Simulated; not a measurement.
# Sr2MnO4, PBEsol with spin-orbit coupling: a self-consistent calculation at fixed positions

Program: an electronic-structure code (development build), plane waves with its own PAW datasets. The cell matches entry 1008125 of the Crystallography Open Database, at 1.042 times its volume per atom.

## Input

Lengths are in Å, energies in eV and positions fractional. Keys for the starting density, mixing and convergence are left out.

```yaml
crystal:
  lattice:
    - [0.0, 3.839378, 0.0]
    - [3.839378, 0.0, 0.0]
    - [1.919689, 1.919689, -6.334416]
  atoms:
    - { symbol: Sr, position: [0.356, 0.356, 0.288] }
    - { symbol: Sr, position: [0.644, 0.644, 0.712] }
    - { symbol: Mn, position: [0.0, 0.0, 0.0], spin: 4.5, spin_axis: [0.27855, 0.27855, -0.91914] }
    - { symbol: O, position: [0.5, 0.0, 0.0] }
    - { symbol: O, position: [0.0, 0.5, 0.0] }
    - { symbol: O, position: [0.157, 0.157, 0.686] }
    - { symbol: O, position: [0.843, 0.843, 0.314] }
kpoints:
  mp_grid: { grid: [5, 5, 3], shift: [0.0, 0.0, 0.0] }
magnetization:
  noncollinear: true
  spin_orbit: true
scf:
  occupations: { method: fermi_dirac, width: 0.018 }
hamiltonian:
  pseudopotentials: { kind: paw_fr }
  xc: pbesol
basis:
  ecutwfc: 420
```

## Result

- Free energy: -13105.3013 eV per cell, -1872.1859 eV per atom (its zero depends on the PAW datasets)
- Energy extrapolated to zero smearing: -13105.3003 eV per cell
- Valence electrons: 59
- k-points at the start of the run: 24
- Spin: spinor wavefunctions
- Total spin moment of the cell: about (0.8, 0.8, -2.8) μB

Electrons near each atom are the smooth valence density's integral over a sphere (radii in Å: Sr 1.40, Mn 1.40, O 0.95). The spheres may overlap, only waves up to 11 Å⁻¹ are summed, and the values aren't ionic charges. The spin moments are the program's own, under a smooth weight round each atom that overlaps its neighbours', so an atom can show some of a neighbour's spin and they needn't add up to the total.

| Atom | Electrons | Spin moment (x, y, z), μB |
|---|---|---|
| Sr 1 | 8.11 | 0.00, 0.00, -0.01 |
| Sr 2 | 8.11 | 0.00, 0.00, -0.01 |
| Mn 3 | 15.50 | 0.69, 0.69, -2.29 |
| O 4 | 5.69 | 0.10, 0.10, -0.32 |
| O 5 | 5.69 | 0.10, 0.10, -0.32 |
| O 6 | 5.59 | 0.04, 0.04, -0.12 |
| O 7 | 5.59 | 0.04, 0.04, -0.12 |

Long-wave Fourier components of the smooth valence density, as its integral over the cell times exp(-iG·r), in electrons:

| h k l | d, Å | Re | Im |
|---|---|---|---|
| 0 0 1 | 6.334 | 16.6 | 0.00 |
| 0 1 0 | 3.674 | 9.75 | 0.00 |
| 0 1 1 | 3.674 | 9.75 | 0.00 |
| 1 0 0 | 3.674 | 9.75 | 0.00 |
| 1 0 1 | 3.674 | 9.75 | 0.00 |
| 0 0 2 | 3.167 | 4.37 | 0.00 |
| 0 1 2 | 2.841 | 9.16 | 0.00 |
| 0 1 -1 | 2.841 | 9.16 | 0.00 |
| 1 0 2 | 2.841 | 9.16 | 0.00 |
| 1 0 -1 | 2.841 | 9.16 | 0.00 |
| 1 1 1 | 2.715 | 17.8 | 0.00 |
| 1 -1 0 | 2.715 | 17.8 | 0.00 |
| 1 1 0 | 2.495 | -3.59 | 0.00 |
| 1 1 2 | 2.495 | -3.59 | 0.00 |

This state isn't known to be the ground state.
